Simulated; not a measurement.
# S4Ta2Se2SmK, PBEsol: a self-consistent calculation at fixed positions

Program: an electronic-structure code (development build), plane waves with its own PAW datasets. The cell is a stack of two films. It was generated, and needn't be a real material.

## Input

Lengths are in Å, energies in eV and positions fractional. Keys for the starting density, mixing and convergence are left out.

```yaml
crystal:
  lattice:
    - [3.765981, -0.019333, -0.147412]
    - [-1.847455, -6.959388, 0.069083]
    - [-0.37589, 0.006414, 9.6938]
  atoms:
    - { symbol: S, position: [0.597521, 0.006493, 0.028407] }
    - { symbol: S, position: [0.059386, 0.938593, 0.25725] }
    - { symbol: S, position: [0.325013, 0.472534, 0.143727] }
    - { symbol: S, position: [0.786908, 0.397639, 0.369802] }
    - { symbol: Ta, position: [0.683622, 0.200445, 0.200453] }
    - { symbol: Ta, position: [0.140068, 0.123221, 0.424413] }
    - { symbol: Se, position: [0.234939, 0.476757, 0.536402] }
    - { symbol: Se, position: [0.0151, 0.03839, 0.79155] }
    - { symbol: Sm, position: [0.620814, 0.251038, 0.661008] }
    - { symbol: K, position: [0.345329, 0.716223, 0.904762] }
kpoints:
  mp_grid: { grid: [5, 3, 2], shift: [0.5, 0.5, 0.0] }
magnetization:
  spin_polarized: false
scf:
  occupations: { method: gaussian, width: 0.0374 }
  lower_state_search: "off"
hamiltonian:
  pseudopotentials: { kind: paw }
  xc: pbesol
basis:
  ecutwfc: 420
```

## Result

- Free energy: -43657.9784 eV per cell, -4365.7978 eV per atom (its zero depends on the PAW datasets)
- Energy extrapolated to zero smearing: -43657.9602 eV per cell
- Valence electrons: 107
- k-points at the start of the run: 16
- Spin: not polarised

Electrons near each atom are the smooth valence density's integral over a sphere (radii in Å: S 1.32, Ta 1.40, Se 1.40, Sm 1.40, K 1.40). The spheres may overlap, only waves up to 11 Å⁻¹ are summed, and the values aren't ionic charges.

| Atom | Electrons |
|---|---|
| S 1 | 5.57 |
| S 2 | 5.65 |
| S 3 | 5.20 |
| S 4 | 5.74 |
| Ta 5 | 11.63 |
| Ta 6 | 11.56 |
| Se 7 | 15.29 |
| Se 8 | 15.06 |
| Sm 9 | 13.99 |
| K 10 | 8.05 |

Long-wave Fourier components of the smooth valence density, as its integral over the cell times exp(-iG·r), in electrons:

| h k l | d, Å | Re | Im |
|---|---|---|---|
| 0 0 1 | 9.672 | -14.1 | 3.62 |
| 0 1 0 | 6.969 | 10.3 | -32.7 |
| 0 1 -1 | 5.656 | 17.4 | 14.4 |
| 0 1 1 | 5.652 | 11.5 | 22.7 |
| 0 0 2 | 4.836 | -6.05 | -2.81 |
| 0 1 -2 | 3.974 | -6.65 | -4.09 |
| 0 1 2 | 3.972 | -33.1 | 23.5 |
| 1 0 0 | 3.637 | 3.83 | -9.19 |
| 1 -1 0 | 3.619 | 0.75 | 9.32 |
| 1 0 -1 | 3.492 | -10.2 | 6.24 |
| 0 2 0 | 3.484 | 10.1 | -10.4 |
| 1 -1 -1 | 3.475 | -3.09 | -4.13 |
| 1 0 1 | 3.323 | -2.15 | 11.5 |
| 1 -1 1 | 3.309 | -8.92 | 7.00 |

This state isn't known to be the ground state.
